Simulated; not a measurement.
# Tb2VO4, r2SCAN: a self-consistent calculation at fixed positions

Program: an electronic-structure code (development build), plane waves with its own PAW datasets. The cell is a known structure type with other elements put in, at an estimated volume. It was generated, and needn't be a real material.

## Input

Lengths are in Å, energies in eV and positions fractional. Keys for the starting density, mixing and convergence are left out.

```yaml
crystal:
  lattice:
    - [0.0, 3.71564, 0.0]
    - [3.71564, 0.0, 0.0]
    - [1.85782, 1.85782, -6.099406]
  atoms:
    - { symbol: Tb, position: [0.35438, 0.35438, 0.29124] }
    - { symbol: Tb, position: [0.64562, 0.64562, 0.70876] }
    - { symbol: V, position: [0.0, 0.0, 0.0] }
    - { symbol: O, position: [0.5, 0.0, 0.0] }
    - { symbol: O, position: [0.0, 0.5, 0.0] }
    - { symbol: O, position: [0.15778, 0.15778, 0.68444] }
    - { symbol: O, position: [0.84222, 0.84222, 0.31556] }
kpoints:
  mp_grid: { grid: [5, 5, 3], shift: [0.0, 0.0, 0.5] }
magnetization:
  spin_polarized: false
scf:
  occupations: { method: fermi_dirac, width: 0.0292 }
  lower_state_search: standard
hamiltonian:
  pseudopotentials: { kind: paw }
  xc: r2scan
basis:
  ecutwfc: 500
```

## Result

- Free energy: -25105.0886 eV per cell, -3586.4412 eV per atom (its zero depends on the PAW datasets)
- Energy extrapolated to zero smearing: -25105.0641 eV per cell
- Valence electrons: 75
- k-points at the start of the run: 38 (the crystal's symmetry wasn't imposed)
- Spin: not polarised

Electrons near each atom are the smooth valence density's integral over a sphere (radii in Å: Tb 1.40, V 1.40, O 0.95). The spheres may overlap, only waves up to 11 Å⁻¹ are summed, and the values aren't ionic charges.

| Atom | Electrons |
|---|---|
| Tb 1 | 16.84 |
| Tb 2 | 16.84 |
| V 3 | 14.17 |
| O 4 | 5.88 |
| O 5 | 5.88 |
| O 6 | 5.73 |
| O 7 | 5.73 |

Long-wave Fourier components of the smooth valence density, as its integral over the cell times exp(-iG·r), in electrons:

| h k l | d, Å | Re | Im |
|---|---|---|---|
| 0 0 1 | 6.099 | 9.76 | 0.00 |
| 0 1 0 | 3.554 | -1.28 | -0.02 |
| 0 1 1 | 3.554 | -1.28 | 0.02 |
| 1 0 0 | 3.554 | -1.28 | 0.02 |
| 1 0 1 | 3.554 | -1.28 | -0.02 |
| 0 0 2 | 3.050 | -9.21 | 0.00 |
| 0 1 2 | 2.743 | 19.4 | -0.01 |
| 0 1 -1 | 2.743 | 19.4 | 0.01 |
| 1 0 2 | 2.743 | 19.4 | 0.01 |
| 1 0 -1 | 2.743 | 19.4 | -0.01 |
| 1 1 1 | 2.627 | 28.4 | 0.00 |
| 1 -1 0 | 2.627 | 28.4 | 0.00 |
| 1 1 0 | 2.413 | -8.75 | 0.00 |
| 1 1 2 | 2.413 | -8.75 | 0.00 |

This state isn't known to be the ground state.
